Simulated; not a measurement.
# Al4Cu2Mg2, PBE: a self-consistent calculation at fixed positions

Program: an electronic-structure code (development build), plane waves with its own PAW datasets. The cell is strained, with displaced atoms. It was generated, and needn't be a real material.

## Input

Lengths are in Å, energies in eV and positions fractional. Keys for the starting density, mixing and convergence are left out.

```yaml
crystal:
  lattice:
    - [4.03027, 0.069388, 0.023354]
    - [1.935013, -4.815345, 0.067758]
    - [-0.04147, 0.086243, -7.21555]
  atoms:
    - { symbol: Al, position: [0.323903, 0.289594, 0.962659] }
    - { symbol: Al, position: [0.672673, 0.708907, 0.404356] }
    - { symbol: Al, position: [0.68602, 0.707615, 0.062041] }
    - { symbol: Al, position: [0.403806, 0.245632, 0.531147] }
    - { symbol: Cu, position: [0.774804, 0.417385, 0.736179] }
    - { symbol: Cu, position: [0.209309, 0.519484, 0.228142] }
    - { symbol: Mg, position: [0.07751, 0.840164, 0.783] }
    - { symbol: Mg, position: [0.950632, 0.139338, 0.213868] }
kpoints:
  mp_grid: { grid: [5, 4, 3], shift: [0.5, 0.0, 0.0] }
magnetization:
  spin_polarized: false
scf:
  occupations: { method: fermi_dirac }
  lower_state_search: "off"
hamiltonian:
  pseudopotentials: { kind: paw }
  xc: pbe
basis:
  ecutwfc: 420
```

## Result

- Free energy: -19248.0300 eV per cell, -2406.0037 eV per atom (its zero depends on the PAW datasets)
- Energy extrapolated to zero smearing: -19247.9919 eV per cell
- Valence electrons: 70
- k-points at the start of the run: 31
- Spin: not polarised

Electrons near each atom are the smooth valence density's integral over a sphere (radii in Å: Al 1.40, Cu 1.40, Mg 1.40). The spheres may overlap, only waves up to 11 Å⁻¹ are summed, and the values aren't ionic charges.

| Atom | Electrons |
|---|---|
| Al 1 | 2.26 |
| Al 2 | 2.11 |
| Al 3 | 2.26 |
| Al 4 | 1.97 |
| Cu 5 | 18.56 |
| Cu 6 | 19.00 |
| Mg 7 | 8.83 |
| Mg 8 | 9.00 |

Long-wave Fourier components of the smooth valence density, as the integral over the cell of the density times exp(-iG·r), in electrons:

| h k l | d, Å | Re | Im |
|---|---|---|---|
| 0 0 1 | 7.214 | 5.10 | -1.07 |
| 0 1 0 | 4.847 | -22.9 | -5.78 |
| 0 1 -1 | 4.068 | 1.58 | -0.25 |
| 0 1 1 | 3.979 | -0.29 | 2.49 |
| 1 0 0 | 3.765 | 18.5 | -0.55 |
| 1 1 0 | 3.676 | 13.8 | 0.71 |
| 0 0 2 | 3.607 | -41.7 | -6.99 |
| 1 0 -1 | 3.341 | 26.8 | -1.86 |
| 1 0 1 | 3.335 | -19.6 | -5.54 |
| 1 1 -1 | 3.302 | -19.2 | -4.94 |
| 1 1 1 | 3.249 | 22.6 | 10.9 |
| 0 1 -2 | 2.927 | 24.0 | -1.12 |
| 0 1 2 | 2.861 | 12.7 | 9.91 |
| 1 0 -2 | 2.607 | -17.6 | 2.01 |

This state isn't known to be the ground state.
